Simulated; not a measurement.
# Li3Au2O4, PBE: a self-consistent calculation at fixed positions

Program: an electronic-structure code (development build), plane waves with its own PAW datasets. The cell is a known structure type with other elements put in, at an estimated volume. It was generated, and needn't be a real material.

## Input

Lengths are in Å, energies in eV and positions fractional. Keys for the starting density, mixing and convergence are left out.

```yaml
crystal:
  lattice:
    - [0.0, 2.929306, 0.0]
    - [5.243858, -1.464653, 0.0]
    - [-1.520761, 1.464653, -6.689098]
  atoms:
    - { symbol: Li, position: [0.0, 0.5, 0.5] }
    - { symbol: Li, position: [0.362, 0.592, 0.868] }
    - { symbol: Li, position: [0.638, 0.408, 0.132] }
    - { symbol: Au, position: [0.1609, 0.0489, 0.7271] }
    - { symbol: Au, position: [0.8391, 0.9511, 0.2729] }
    - { symbol: O, position: [0.5671, 0.79, 0.6558] }
    - { symbol: O, position: [0.4329, 0.21, 0.3442] }
    - { symbol: O, position: [0.2564, 0.6917, 0.1789] }
    - { symbol: O, position: [0.7436, 0.3083, 0.8211] }
kpoints:
  mp_grid: { grid: [6, 4, 3], shift: [0.5, 0.0, 0.5] }
magnetization:
  spin_polarized: false
scf:
  occupations: { method: fermi_dirac, width: 0.0566 }
  lower_state_search: "off"
hamiltonian:
  pseudopotentials: { kind: paw }
  xc: pbe
basis:
  ecutwfc: 420
```

## Result

- Free energy: -29180.2633 eV per cell, -3242.2515 eV per atom (its zero depends on the PAW datasets)
- Energy extrapolated to zero smearing: -29180.2438 eV per cell
- Valence electrons: 71
- k-points at the start of the run: 36
- Spin: not polarised

Electrons near each atom are the smooth valence density's integral over a sphere (radii in Å: Li 1.40, Au 1.40, O 0.95). The spheres may overlap, only waves up to 11 Å⁻¹ are summed, and the values aren't ionic charges.

| Atom | Electrons |
|---|---|
| Li 1 | 2.77 |
| Li 2 | 3.35 |
| Li 3 | 3.35 |
| Au 4 | 18.39 |
| Au 5 | 18.39 |
| O 6 | 5.73 |
| O 7 | 5.73 |
| O 8 | 5.72 |
| O 9 | 5.72 |

Long-wave Fourier components of the smooth valence density, as its integral over the cell times exp(-iG·r), in electrons:

| h k l | d, Å | Re | Im |
|---|---|---|---|
| 0 0 1 | 6.689 | -5.39 | 0.00 |
| 0 1 0 | 5.113 | 22.5 | 0.00 |
| 0 1 -1 | 4.582 | -15.2 | 0.00 |
| 0 1 1 | 3.687 | -0.12 | 0.00 |
| 0 0 2 | 3.345 | -32.1 | 0.00 |
| 0 1 -2 | 3.135 | -33.0 | 0.00 |
| 1 0 0 | 2.790 | 2.90 | 0.00 |
| 1 -1 1 | 2.790 | 2.90 | 0.00 |
| 1 0 1 | 2.722 | 8.81 | 0.00 |
| 1 -1 0 | 2.722 | 8.81 | 0.00 |
| 0 2 -1 | 2.587 | -7.47 | 0.00 |
| 0 2 0 | 2.557 | 6.59 | 0.00 |
| 0 1 2 | 2.552 | -9.11 | 0.00 |
| 1 0 -1 | 2.450 | -9.14 | 0.00 |

This state isn't known to be the ground state.
